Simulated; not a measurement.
# KGe2S4, PBE: a self-consistent calculation at fixed positions

Program: an electronic-structure code (development build), plane waves with its own PAW datasets. The cell is a known structure type with other elements put in, at an estimated volume. It was generated, and needn't be a real material.

## Input

Lengths are in Å, energies in eV and positions fractional. Keys for the starting density, mixing and convergence are left out.

```yaml
crystal:
  lattice:
    - [0.0, 3.784708, 0.0]
    - [6.57344, 0.0, 0.0]
    - [-3.173765, 1.892354, -6.162943]
  atoms:
    - { symbol: K, position: [0.5, 0.5, 0.0] }
    - { symbol: Ge, position: [0.242, 0.7673, 0.516] }
    - { symbol: Ge, position: [0.758, 0.2327, 0.484] }
    - { symbol: S, position: [0.87, 0.478, 0.26] }
    - { symbol: S, position: [0.13, 0.522, 0.74] }
    - { symbol: S, position: [0.381, 0.942, 0.238] }
    - { symbol: S, position: [0.619, 0.058, 0.762] }
kpoints:
  mp_grid: { grid: [5, 3, 3], shift: [0.5, 0.0, 0.5] }
magnetization:
  spin_polarized: false
scf:
  occupations: { method: fermi_dirac, width: 0.0231 }
  lower_state_search: "off"
hamiltonian:
  pseudopotentials: { kind: paw }
  xc: pbe
basis:
  ecutwfc: 420
```

## Result

- Free energy: -13735.9254 eV per cell, -1962.2751 eV per atom (its zero depends on the PAW datasets)
- Energy extrapolated to zero smearing: -13735.9223 eV per cell
- Valence electrons: 61
- k-points at the start of the run: 23
- Spin: not polarised

Electrons near each atom are the smooth valence density's integral over a sphere (radii in Å: K 1.40, Ge 1.40, S 1.32). The spheres may overlap, only waves up to 11 Å⁻¹ are summed, and the values aren't ionic charges.

| Atom | Electrons |
|---|---|
| K 1 | 8.28 |
| Ge 2 | 12.53 |
| Ge 3 | 12.53 |
| S 4 | 5.21 |
| S 5 | 5.21 |
| S 6 | 5.15 |
| S 7 | 5.15 |

Long-wave Fourier components of the smooth valence density, as its integral over the cell times exp(-iG·r), in electrons:

| h k l | d, Å | Re | Im |
|---|---|---|---|
| 0 0 1 | 6.163 | -17.0 | 0.00 |
| 0 1 0 | 5.844 | -5.36 | 0.00 |
| 0 1 -1 | 5.756 | -8.43 | 0.00 |
| 1 0 0 | 3.618 | -5.13 | 0.00 |
| 1 0 1 | 3.618 | -5.13 | 0.00 |
| 0 1 1 | 3.513 | -7.72 | 0.00 |
| 0 1 -2 | 3.455 | -7.58 | 0.00 |
| 0 2 -1 | 3.286 | 19.7 | 0.00 |
| 1 1 0 | 3.280 | 19.3 | 0.00 |
| 1 -1 1 | 3.280 | 19.3 | 0.00 |
| 0 0 2 | 3.082 | 13.4 | 0.00 |
| 0 2 0 | 2.922 | -4.87 | 0.00 |
| 1 -1 0 | 2.906 | -22.0 | 0.00 |
| 1 1 1 | 2.906 | -22.0 | 0.00 |

This state isn't known to be the ground state.
